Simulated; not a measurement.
# LuGe2Rh2, PBEsol: a self-consistent calculation at fixed positions

Program: an electronic-structure code (development build), plane waves with its own PAW datasets. The cell is a known structure type with other elements put in, at an estimated volume. It was generated, and needn't be a real material.

## Input

Lengths are in Å, energies in eV and positions fractional. Keys for the starting density, mixing and convergence are left out.

```yaml
crystal:
  lattice:
    - [0.0, 4.114558, 0.0]
    - [4.114558, 0.0, 0.0]
    - [2.057279, 2.057279, -4.834091]
  atoms:
    - { symbol: Lu, position: [0.0, 0.0, 0.0] }
    - { symbol: Ge, position: [0.375, 0.375, 0.25] }
    - { symbol: Ge, position: [0.625, 0.625, 0.75] }
    - { symbol: Rh, position: [0.75, 0.25, 0.5] }
    - { symbol: Rh, position: [0.25, 0.75, 0.5] }
kpoints:
  mp_grid: { grid: [5, 5, 4], shift: [0.5, 0.5, 0.5] }
magnetization:
  spin_polarized: false
scf:
  occupations: { method: fermi_dirac, width: 0.0868 }
  lower_state_search: "off"
hamiltonian:
  pseudopotentials: { kind: paw }
  xc: pbesol
basis:
  ecutwfc: 420
```

## Result

- Free energy: -35800.1397 eV per cell, -7160.0279 eV per atom (its zero depends on the PAW datasets)
- Energy extrapolated to zero smearing: -35800.1017 eV per cell
- Valence electrons: 87
- k-points at the start of the run: 30
- Spin: not polarised

Electrons near each atom are the smooth valence density's integral over a sphere (radii in Å: Lu 1.40, Ge 1.40, Rh 1.40). The spheres may overlap, only waves up to 11 Å⁻¹ are summed, and the values aren't ionic charges.

| Atom | Electrons |
|---|---|
| Lu 1 | 22.92 |
| Ge 2 | 13.63 |
| Ge 3 | 13.63 |
| Rh 4 | 16.59 |
| Rh 5 | 16.59 |

Long-wave Fourier components of the smooth valence density, as the integral over the cell of the density times exp(-iG·r), in electrons:

| h k l | d, Å | Re | Im |
|---|---|---|---|
| 0 0 1 | 4.834 | -7.08 | 0.00 |
| 0 1 0 | 3.786 | 3.91 | 0.00 |
| 0 1 1 | 3.786 | 3.91 | 0.00 |
| 1 0 0 | 3.786 | 3.91 | 0.00 |
| 1 0 1 | 3.786 | 3.91 | 0.00 |
| 1 1 1 | 2.909 | 14.9 | 0.00 |
| 1 -1 0 | 2.909 | 14.9 | 0.00 |
| 0 1 2 | 2.537 | 27.7 | 0.00 |
| 0 1 -1 | 2.537 | 27.7 | 0.00 |
| 1 0 2 | 2.537 | 27.7 | 0.00 |
| 1 0 -1 | 2.537 | 27.7 | 0.00 |
| 1 1 0 | 2.493 | 33.0 | 0.00 |
| 1 1 2 | 2.493 | 33.0 | 0.00 |
| 1 -1 1 | 2.493 | 33.0 | 0.00 |

This state isn't known to be the ground state.
